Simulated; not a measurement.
# W4Mg4, RPBE: a self-consistent calculation at fixed positions

Program: an electronic-structure code (development build), plane waves with its own PAW datasets. The cell is strained, with displaced atoms. It was generated, and needn't be a real material.

## Input

Lengths are in Å, energies in eV and positions fractional. Keys for the starting density, mixing and convergence are left out.

```yaml
crystal:
  lattice:
    - [9.102841, 0.032797, 0.011597]
    - [0.019833, 5.516922, -0.005853]
    - [0.033657, -0.004988, 4.827811]
  atoms:
    - { symbol: W, position: [0.012182, 0.179288, 0.232724] }
    - { symbol: W, position: [0.498156, 0.178914, 0.264687] }
    - { symbol: W, position: [0.016583, 0.817017, 0.756772] }
    - { symbol: W, position: [0.504001, 0.805208, 0.764068] }
    - { symbol: Mg, position: [0.252884, 0.677657, 0.214862] }
    - { symbol: Mg, position: [0.750903, 0.677391, 0.25775] }
    - { symbol: Mg, position: [0.256568, 0.298372, 0.754408] }
    - { symbol: Mg, position: [0.736123, 0.323819, 0.742396] }
kpoints:
  mp_grid: { grid: [2, 3, 4], shift: [0.5, 0.0, 0.0] }
magnetization:
  spin_polarized: false
scf:
  occupations: { method: fermi_dirac }
  lower_state_search: "off"
hamiltonian:
  pseudopotentials: { kind: paw }
  xc: rpbe
basis:
  ecutwfc: 420
```

## Result

- Free energy: -49280.1497 eV per cell, -6160.0187 eV per atom (its zero depends on the PAW datasets)
- Energy extrapolated to zero smearing: -49279.9978 eV per cell
- Valence electrons: 96
- k-points at the start of the run: 12
- Spin: not polarised

Electrons near each atom are the smooth valence density's integral over a sphere (radii in Å: W 1.40, Mg 1.40). The spheres may overlap, only waves up to 11 Å⁻¹ are summed, and the values aren't ionic charges.

| Atom | Electrons |
|---|---|
| W 1 | 11.76 |
| W 2 | 11.76 |
| W 3 | 11.77 |
| W 4 | 11.76 |
| Mg 5 | 8.70 |
| Mg 6 | 8.66 |
| Mg 7 | 8.69 |
| Mg 8 | 8.67 |

Long-wave Fourier components of the smooth valence density, as its integral over the cell times exp(-iG·r), in electrons:

| h k l | d, Å | Re | Im |
|---|---|---|---|
| 1 0 0 | 9.102 | -1.44 | -2.20 |
| 0 1 0 | 5.517 | 4.26 | 0.10 |
| 0 0 1 | 4.828 | 2.88 | 0.26 |
| 1 1 0 | 4.733 | 0.56 | -1.45 |
| 1 -1 0 | 4.703 | 1.77 | -2.56 |
| 2 0 0 | 4.551 | 7.91 | -4.39 |
| 1 0 1 | 4.280 | 1.69 | -3.82 |
| 1 0 -1 | 4.250 | 1.42 | -1.98 |
| 0 1 -1 | 3.637 | 4.01 | 2.28 |
| 0 1 1 | 3.629 | -3.99 | 2.23 |
| 2 1 0 | 3.523 | 26.0 | -0.50 |
| 2 -1 0 | 3.498 | 25.7 | -1.69 |
| 1 1 1 | 3.384 | 2.16 | 1.01 |
| 1 -1 1 | 3.379 | 0.98 | 3.00 |

This state isn't known to be the ground state.
